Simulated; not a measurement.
# Ru4B2S4Na2Fe2, r2SCAN: a self-consistent calculation at fixed positions

Program: an electronic-structure code (development build), plane waves with its own PAW datasets. The cell is a stack of two films. It was generated, and needn't be a real material.

## Input

Lengths are in Å, energies in eV and positions fractional. Keys for the starting density, mixing and convergence are left out.

```yaml
crystal:
  lattice:
    - [5.184828, 0.054296, 0.01794]
    - [-2.647542, -5.253706, 0.01951]
    - [0.032286, -0.05048, 9.189211]
  atoms:
    - { symbol: Ru, position: [0.695904, 0.990204, 0.055381] }
    - { symbol: B, position: [0.356148, 0.32877, 0.060615] }
    - { symbol: B, position: [0.042078, 0.672929, 0.057221] }
    - { symbol: Ru, position: [0.711125, 0.486143, 0.185649] }
    - { symbol: Ru, position: [0.214707, 0.482547, 0.176637] }
    - { symbol: Ru, position: [0.228696, 0.014301, 0.171161] }
    - { symbol: S, position: [0.99366, 0.059222, 0.667343] }
    - { symbol: S, position: [0.679316, 0.500887, 0.556124] }
    - { symbol: S, position: [0.305978, 0.702634, 0.830052] }
    - { symbol: S, position: [0.385623, 0.850679, 0.400527] }
    - { symbol: Na, position: [0.315827, 0.200998, 0.43067] }
    - { symbol: Na, position: [0.872208, 0.345594, 0.80175] }
    - { symbol: Fe, position: [0.087891, 0.789318, 0.609811] }
    - { symbol: Fe, position: [0.599689, 0.811558, 0.61597] }
kpoints:
  mp_grid: { grid: [4, 4, 2], shift: [0.5, 0.0, 0.5] }
magnetization:
  spin_polarized: false
scf:
  occupations: { method: fermi_dirac }
  lower_state_search: "off"
hamiltonian:
  pseudopotentials: { kind: paw }
  xc: r2scan
basis:
  ecutwfc: 500
```

## Result

- Free energy: -39439.7671 eV per cell, -2817.1262 eV per atom (its zero depends on the PAW datasets)
- Energy extrapolated to zero smearing: -39439.5398 eV per cell
- Valence electrons: 144
- k-points at the start of the run: 16
- Spin: not polarised

Electrons near each atom are the smooth valence density's integral over a sphere (radii in Å: Ru 1.40, B 1.15, S 1.32, Na 1.40, Fe 1.40). The spheres may overlap, only waves up to 11 Å⁻¹ are summed, and the values aren't ionic charges.

| Atom | Electrons |
|---|---|
| Ru 1 | 14.62 |
| B 2 | 3.64 |
| B 3 | 3.04 |
| Ru 4 | 15.39 |
| Ru 5 | 15.60 |
| Ru 6 | 15.39 |
| S 7 | 6.00 |
| S 8 | 5.62 |
| S 9 | 5.28 |
| S 10 | 5.35 |
| Na 11 | 8.92 |
| Na 12 | 8.61 |
| Fe 13 | 16.47 |
| Fe 14 | 16.39 |

Long-wave Fourier components of the smooth valence density, as its integral over the cell times exp(-iG·r), in electrons:

| h k l | d, Å | Re | Im |
|---|---|---|---|
| 0 0 1 | 9.189 | 1.10 | -15.0 |
| 0 1 0 | 5.226 | 5.65 | 16.1 |
| 1 -1 0 | 4.683 | -3.84 | -4.25 |
| 1 0 0 | 4.606 | -1.52 | -6.32 |
| 0 0 2 | 4.594 | -7.34 | -56.4 |
| 0 1 1 | 4.564 | -22.3 | -7.93 |
| 0 1 -1 | 4.521 | 12.1 | -23.9 |
| 1 -1 1 | 4.175 | -22.3 | 3.73 |
| 1 -1 -1 | 4.170 | 3.13 | 20.9 |
| 1 0 1 | 4.136 | -12.7 | 16.3 |
| 1 0 -1 | 4.099 | 18.1 | -2.82 |
| 0 1 2 | 3.469 | 41.3 | -0.13 |
| 0 1 -2 | 3.432 | -5.63 | 12.2 |
| 1 -1 2 | 3.282 | 2.68 | -3.57 |

This state isn't known to be the ground state.
